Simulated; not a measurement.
# Zr2B4, r2SCAN: a self-consistent calculation at fixed positions

Program: an electronic-structure code (development build), plane waves with its own PAW datasets. The cell is strained, with displaced atoms. It was generated, and needn't be a real material.

## Input

Lengths are in Å, energies in eV and positions fractional. Keys for the starting density, mixing and convergence are left out.

```yaml
crystal:
  lattice:
    - [1.587412, 2.631236, -3.442016]
    - [-1.549376, 2.64578, 0.028425]
    - [1.648868, 2.739726, 3.554124]
  atoms:
    - { symbol: Zr, position: [0.00092, 0.987838, 0.014296] }
    - { symbol: Zr, position: [0.489413, 0.017184, 0.49538] }
    - { symbol: B, position: [0.413169, 0.331086, 0.932067] }
    - { symbol: B, position: [0.905518, 0.335732, 0.408052] }
    - { symbol: B, position: [0.086131, 0.659913, 0.581412] }
    - { symbol: B, position: [0.587667, 0.661116, 0.078137] }
kpoints:
  mp_grid: { grid: [4, 7, 4], shift: [0.0, 0.0, 0.5] }
magnetization:
  spin_polarized: false
scf:
  occupations: { method: fermi_dirac }
  lower_state_search: "off"
hamiltonian:
  pseudopotentials: { kind: paw }
  xc: r2scan
basis:
  ecutwfc: 500
```

## Result

- Free energy: -9022.2448 eV per cell, -1503.7075 eV per atom (its zero depends on the PAW datasets)
- Energy extrapolated to zero smearing: -9022.2346 eV per cell
- Valence electrons: 36
- k-points at the start of the run: 56
- Spin: not polarised

Electrons near each atom are the smooth valence density's integral over a sphere (radii in Å: Zr 1.40, B 1.15). The spheres may overlap, only waves up to 11 Å⁻¹ are summed, and the values aren't ionic charges.

| Atom | Electrons |
|---|---|
| Zr 1 | 10.48 |
| Zr 2 | 10.45 |
| B 3 | 3.34 |
| B 4 | 3.35 |
| B 5 | 3.27 |
| B 6 | 3.41 |

Long-wave Fourier components of the smooth valence density, as its integral over the cell times exp(-iG·r), in electrons:

| h k l | d, Å | Re | Im |
|---|---|---|---|
| 0 0 1 | 4.391 | 0.15 | -1.27 |
| 1 0 0 | 4.262 | -0.02 | -0.50 |
| 1 0 -1 | 3.496 | 7.16 | 0.80 |
| 0 1 1 | 2.827 | -0.17 | 0.37 |
| 1 1 0 | 2.788 | 0.00 | 0.60 |
| 1 0 1 | 2.752 | 8.11 | -0.02 |
| 0 1 0 | 2.693 | 7.75 | -0.21 |
| 1 1 1 | 2.664 | 7.81 | -0.24 |
| 0 0 2 | 2.196 | 9.11 | -0.46 |
| 1 0 -2 | 2.171 | -0.16 | 0.45 |
| 0 1 2 | 2.151 | 8.42 | -0.51 |
| 1 -1 -1 | 2.135 | 8.63 | 0.52 |
| 1 1 -1 | 2.132 | 8.28 | 0.35 |
| 2 0 0 | 2.131 | 8.20 | 0.45 |

This state isn't known to be the ground state.
